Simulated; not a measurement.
# CsP3Zn4, r2SCAN: a self-consistent calculation at fixed positions

Program: an electronic-structure code (development build), plane waves with its own PAW datasets. The cell is a crystal's, with a point defect. It was generated, and needn't be a real material.

## Input

Lengths are in Å, energies in eV and positions fractional. Keys for the starting density, mixing and convergence are left out.

```yaml
crystal:
  lattice:
    - [4.11734, 0.008808, 0.006452]
    - [0.008808, 4.112764, -0.00981]
    - [0.016319, -0.024812, 10.430399]
  atoms:
    - { symbol: Cs, position: [0.977042, 0.980115, 0.504015] }
    - { symbol: P, position: [0.458621, 0.469577, 0.302326] }
    - { symbol: P, position: [0.457172, 0.484665, 0.730035] }
    - { symbol: Zn, position: [0.031011, 0.008825, 0.984896] }
    - { symbol: Zn, position: [0.07726, 0.485126, 0.175116] }
    - { symbol: Zn, position: [0.542889, 0.029005, 0.159414] }
    - { symbol: Zn, position: [0.986131, 0.488384, 0.83199] }
    - { symbol: P, position: [0.445977, 0.99757, 0.85974] }
kpoints:
  mp_grid: { grid: [5, 5, 2], shift: [0.5, 0.5, 0.0] }
magnetization:
  spin_polarized: false
scf:
  occupations: { method: fermi_dirac }
  lower_state_search: "off"
hamiltonian:
  pseudopotentials: { kind: paw }
  xc: r2scan
total_charge: 1
basis:
  ecutwfc: 500
```

## Result

- Free energy: -21273.2233 eV per cell, -2659.1529 eV per atom (its zero depends on the PAW datasets)
- Energy extrapolated to zero smearing: -21273.1903 eV per cell
- Valence electrons: 71
- k-points at the start of the run: 26
- Spin: not polarised

Electrons near each atom are the smooth valence density's integral over a sphere (radii in Å: Cs 1.40, P 1.39, Zn 1.40). The spheres may overlap, only waves up to 11 Å⁻¹ are summed, and the values aren't ionic charges.

| Atom | Electrons |
|---|---|
| Cs 1 | 6.65 |
| P 2 | 4.55 |
| P 3 | 4.49 |
| Zn 4 | 11.46 |
| Zn 5 | 11.35 |
| Zn 6 | 11.09 |
| Zn 7 | 11.38 |
| P 8 | 4.50 |

Long-wave Fourier components of the smooth valence density, as its integral over the cell times exp(-iG·r), in electrons:

| h k l | d, Å | Re | Im |
|---|---|---|---|
| 0 0 1 | 10.430 | 21.4 | -5.00 |
| 0 0 2 | 5.215 | -6.63 | -2.49 |
| 1 0 0 | 4.117 | 14.9 | -4.78 |
| 0 1 0 | 4.113 | 1.66 | -4.14 |
| 1 0 1 | 3.834 | 6.32 | 4.51 |
| 0 1 -1 | 3.832 | 5.85 | 2.19 |
| 1 0 -1 | 3.826 | 9.64 | -10.4 |
| 0 1 1 | 3.820 | 2.11 | -7.22 |
| 0 0 3 | 3.477 | -21.2 | 3.11 |
| 0 1 -2 | 3.237 | 22.5 | 7.43 |
| 1 0 2 | 3.236 | 9.58 | 8.73 |
| 1 0 -2 | 3.227 | 10.8 | -6.73 |
| 0 1 2 | 3.222 | 19.9 | -3.57 |
| 1 1 0 | 2.916 | -11.0 | 4.93 |

This state isn't known to be the ground state.
